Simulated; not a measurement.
# Mg4Br8, PBE: a self-consistent calculation at fixed positions

Program: an electronic-structure code (development build), plane waves with its own PAW datasets. The cell is strained, with displaced atoms. It was generated, and needn't be a real material.

## Input

Lengths are in Å, energies in eV and positions fractional. Keys for the starting density, mixing and convergence are left out.

```yaml
crystal:
  lattice:
    - [5.767051, 3.348121, -0.014963]
    - [-3.821135, 6.655425, 0.010211]
    - [-0.016487, 0.000168, 6.337799]
  atoms:
    - { symbol: Mg, position: [0.015811, 0.993135, 0.987798] }
    - { symbol: Mg, position: [0.028548, 0.48954, 0.011908] }
    - { symbol: Mg, position: [0.588264, 0.241222, 0.006363] }
    - { symbol: Mg, position: [0.459633, 0.713817, 0.020328] }
    - { symbol: Br, position: [0.143518, 0.215592, 0.264085] }
    - { symbol: Br, position: [0.157273, 0.747416, 0.257036] }
    - { symbol: Br, position: [0.68372, 0.994717, 0.221846] }
    - { symbol: Br, position: [0.618593, 0.482461, 0.239458] }
    - { symbol: Br, position: [0.315087, 0.996016, 0.724504] }
    - { symbol: Br, position: [0.356692, 0.480017, 0.737979] }
    - { symbol: Br, position: [0.845844, 0.235195, 0.725518] }
    - { symbol: Br, position: [0.841523, 0.798201, 0.769621] }
kpoints:
  mp_grid: { grid: [3, 3, 3], shift: [0.0, 0.5, 0.5] }
magnetization:
  spin_polarized: false
scf:
  occupations: { method: fermi_dirac }
  lower_state_search: "off"
hamiltonian:
  pseudopotentials: { kind: paw }
  xc: pbe
basis:
  ecutwfc: 420
```

## Result

- Free energy: -29976.4893 eV per cell, -2498.0408 eV per atom (its zero depends on the PAW datasets)
- Energy extrapolated to zero smearing: -29976.4893 eV per cell
- Valence electrons: 96
- k-points at the start of the run: 14
- Spin: not polarised

Electrons near each atom are the smooth valence density's integral over a sphere (radii in Å: Mg 1.40, Br 1.40). The spheres may overlap, only waves up to 11 Å⁻¹ are summed, and the values aren't ionic charges.

| Atom | Electrons |
|---|---|
| Mg 1 | 9.14 |
| Mg 2 | 8.68 |
| Mg 3 | 9.09 |
| Mg 4 | 8.90 |
| Br 5 | 6.10 |
| Br 6 | 6.14 |
| Br 7 | 6.17 |
| Br 8 | 6.18 |
| Br 9 | 6.09 |
| Br 10 | 6.09 |
| Br 11 | 6.13 |
| Br 12 | 6.15 |

Long-wave Fourier components of the smooth valence density, as its integral over the cell times exp(-iG·r), in electrons:

| h k l | d, Å | Re | Im |
|---|---|---|---|
| 0 1 0 | 7.674 | 2.30 | -1.65 |
| 1 0 0 | 6.668 | 2.18 | -0.43 |
| 0 0 1 | 6.338 | 34.4 | -1.36 |
| 1 1 0 | 5.046 | 12.8 | 2.02 |
| 1 -1 0 | 5.022 | -0.53 | 3.58 |
| 0 1 1 | 4.893 | -0.21 | 3.64 |
| 0 1 -1 | 4.880 | -2.10 | -1.38 |
| 1 0 -1 | 4.604 | 0.96 | 0.85 |
| 1 0 1 | 4.584 | 0.71 | 3.96 |
| 1 1 -1 | 3.951 | 7.75 | 2.47 |
| 1 -1 -1 | 3.946 | -4.21 | 0.39 |
| 1 1 1 | 3.944 | 5.69 | 2.00 |
| 1 -1 1 | 3.926 | -2.96 | 4.41 |
| 0 2 0 | 3.837 | 1.68 | -0.47 |

This state isn't known to be the ground state.
